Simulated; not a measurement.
# Lu2B4Si4, r2SCAN: a self-consistent calculation at fixed positions

Program: an electronic-structure code (development build), plane waves with its own PAW datasets. The cell is a known structure type with other elements put in, at an estimated volume. It was generated, and needn't be a real material.

## Input

Lengths are in Å, energies in eV and positions fractional. Keys for the starting density, mixing and convergence are left out.

```yaml
crystal:
  lattice:
    - [5.86354, 0.0, 0.0]
    - [0.0, 5.86354, 0.0]
    - [0.0, 0.0, 3.798431]
  atoms:
    - { symbol: Lu, position: [0.0, 0.0, 0.0] }
    - { symbol: Lu, position: [0.5, 0.5, 0.0] }
    - { symbol: B, position: [0.3629, 0.8629, 0.5] }
    - { symbol: B, position: [0.1371, 0.3629, 0.5] }
    - { symbol: B, position: [0.6371, 0.1371, 0.5] }
    - { symbol: B, position: [0.8629, 0.6371, 0.5] }
    - { symbol: Si, position: [0.1618, 0.6618, 0.5] }
    - { symbol: Si, position: [0.3382, 0.1618, 0.5] }
    - { symbol: Si, position: [0.8382, 0.3382, 0.5] }
    - { symbol: Si, position: [0.6618, 0.8382, 0.5] }
kpoints:
  mp_grid: { grid: [3, 3, 5], shift: [0.5, 0.5, 0.0] }
magnetization:
  spin_polarized: false
scf:
  occupations: { method: gaussian, width: 0.0298 }
  lower_state_search: "off"
hamiltonian:
  pseudopotentials: { kind: paw }
  xc: r2scan
basis:
  ecutwfc: 500
```

## Result

- Free energy: -32661.2781 eV per cell, -3266.1278 eV per atom (its zero depends on the PAW datasets)
- Energy extrapolated to zero smearing: -32661.2775 eV per cell
- Valence electrons: 78
- k-points at the start of the run: 9
- Spin: not polarised

Electrons near each atom are the smooth valence density's integral over a sphere (radii in Å: Lu 1.40, B 1.15, Si 1.40). The spheres may overlap, only waves up to 11 Å⁻¹ are summed, and the values aren't ionic charges.

| Atom | Electrons |
|---|---|
| Lu 1 | 22.88 |
| Lu 2 | 22.88 |
| B 3 | 3.80 |
| B 4 | 3.80 |
| B 5 | 3.80 |
| B 6 | 3.80 |
| Si 7 | 4.93 |
| Si 8 | 4.93 |
| Si 9 | 4.93 |
| Si 10 | 4.93 |

Long-wave Fourier components of the smooth valence density, as its integral over the cell times exp(-iG·r), in electrons:

| h k l | d, Å | Re | Im |
|---|---|---|---|
| 1 1 0 | 4.146 | 34.0 | 0.00 |
| 1 -1 0 | 4.146 | 34.0 | 0.00 |
| 0 0 1 | 3.798 | 23.2 | 0.00 |
| 0 2 0 | 2.932 | 30.8 | 0.00 |
| 2 0 0 | 2.932 | 30.8 | 0.00 |
| 1 1 1 | 2.801 | 36.3 | 0.00 |
| 1 1 -1 | 2.801 | 36.3 | 0.00 |
| 1 -1 1 | 2.801 | 36.3 | 0.00 |
| 1 -1 -1 | 2.801 | 36.3 | 0.00 |
| 1 2 0 | 2.622 | 1.68 | 0.00 |
| 1 -2 0 | 2.622 | -1.68 | 0.00 |
| 2 1 0 | 2.622 | -1.68 | 0.00 |
| 2 -1 0 | 2.622 | 1.68 | 0.00 |
| 0 2 1 | 2.321 | 30.2 | 0.00 |

This state isn't known to be the ground state.
